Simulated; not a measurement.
# Na10Se5, a composed functional: a self-consistent calculation at fixed positions

Program: an electronic-structure code (development build), plane waves with its own PAW datasets. The cell is a slab in vacuum. It was generated, and needn't be a real material.

## Input

Lengths are in Å, energies in eV and positions fractional. Keys for the starting density, mixing and convergence are left out.

```yaml
crystal:
  lattice:
    - [4.801985, 0.0, 0.0]
    - [-0.002139, -6.799461, 0.0]
    - [0.0, 0.0, 22.431203]
  atoms:
    - { symbol: Na, position: [0.24333, 0.517606, 0.058955] }
    - { symbol: Na, position: [0.718457, 0.999199, 0.152422] }
    - { symbol: Na, position: [0.250702, 0.513828, 0.269978] }
    - { symbol: Na, position: [0.768017, 0.989839, 0.375298] }
    - { symbol: Na, position: [0.250418, 0.499728, 0.48126] }
    - { symbol: Na, position: [0.246332, 0.002507, 0.05446] }
    - { symbol: Na, position: [0.725695, 0.486512, 0.156219] }
    - { symbol: Na, position: [0.259315, 0.006533, 0.265955] }
    - { symbol: Na, position: [0.781948, 0.519266, 0.366466] }
    - { symbol: Na, position: [0.26623, 0.008017, 0.485408] }
    - { symbol: Se, position: [0.757551, 0.229121, 0.044179] }
    - { symbol: Se, position: [0.281344, 0.764046, 0.157419] }
    - { symbol: Se, position: [0.720513, 0.25941, 0.266734] }
    - { symbol: Se, position: [0.248336, 0.754922, 0.371438] }
    - { symbol: Se, position: [0.738399, 0.24637, 0.482189] }
kpoints:
  mp_grid: { grid: [4, 3, 1], shift: [0.5, 0.0, 0.0] }
magnetization:
  spin_polarized: false
scf:
  occupations: { method: fermi_dirac, width: 0.0791 }
  lower_state_search: "off"
hamiltonian:
  pseudopotentials: { kind: paw }
  xc: { exchange: r2scan, correlation: pbe }
basis:
  ecutwfc: 500
```

## Result

- Free energy: -42291.7891 eV per cell, -2819.4526 eV per atom (its zero depends on the PAW datasets)
- Energy extrapolated to zero smearing: -42291.7891 eV per cell
- Valence electrons: 170
- k-points at the start of the run: 6
- Spin: not polarised

Electrons near each atom are the smooth valence density's integral over a sphere (radii in Å: Na 1.40, Se 1.40). The spheres may overlap, only waves up to 11 Å⁻¹ are summed, and the values aren't ionic charges.

| Atom | Electrons |
|---|---|
| Na 1 | 8.21 |
| Na 2 | 8.31 |
| Na 3 | 8.27 |
| Na 4 | 8.26 |
| Na 5 | 8.19 |
| Na 6 | 8.25 |
| Na 7 | 8.25 |
| Na 8 | 8.25 |
| Na 9 | 8.28 |
| Na 10 | 8.21 |
| Se 11 | 15.02 |
| Se 12 | 15.13 |
| Se 13 | 15.09 |
| Se 14 | 15.13 |
| Se 15 | 15.04 |

Long-wave Fourier components of the smooth valence density, as its integral over the cell times exp(-iG·r), in electrons:

| h k l | d, Å | Re | Im |
|---|---|---|---|
| 0 0 1 | 22.431 | -9.63 | -100 |
| 0 0 2 | 11.216 | 12.3 | -2.91 |
| 0 0 3 | 7.477 | -8.83 | -33.2 |
| 0 1 0 | 6.800 | 3.37 | -13.9 |
| 0 1 1 | 6.507 | 6.02 | -0.67 |
| 0 1 -1 | 6.507 | -1.63 | 0.15 |
| 0 1 2 | 5.814 | -0.40 | -21.5 |
| 0 1 -2 | 5.814 | 8.02 | -16.7 |
| 0 0 4 | 5.608 | 11.7 | -10.4 |
| 0 1 3 | 5.030 | 10.1 | -4.40 |
| 0 1 -3 | 5.030 | -12.2 | 2.16 |
| 1 0 0 | 4.802 | -6.58 | -1.44 |
| 1 0 1 | 4.696 | -2.78 | 6.38 |
| 1 0 -1 | 4.696 | -0.28 | -4.54 |

This state isn't known to be the ground state.
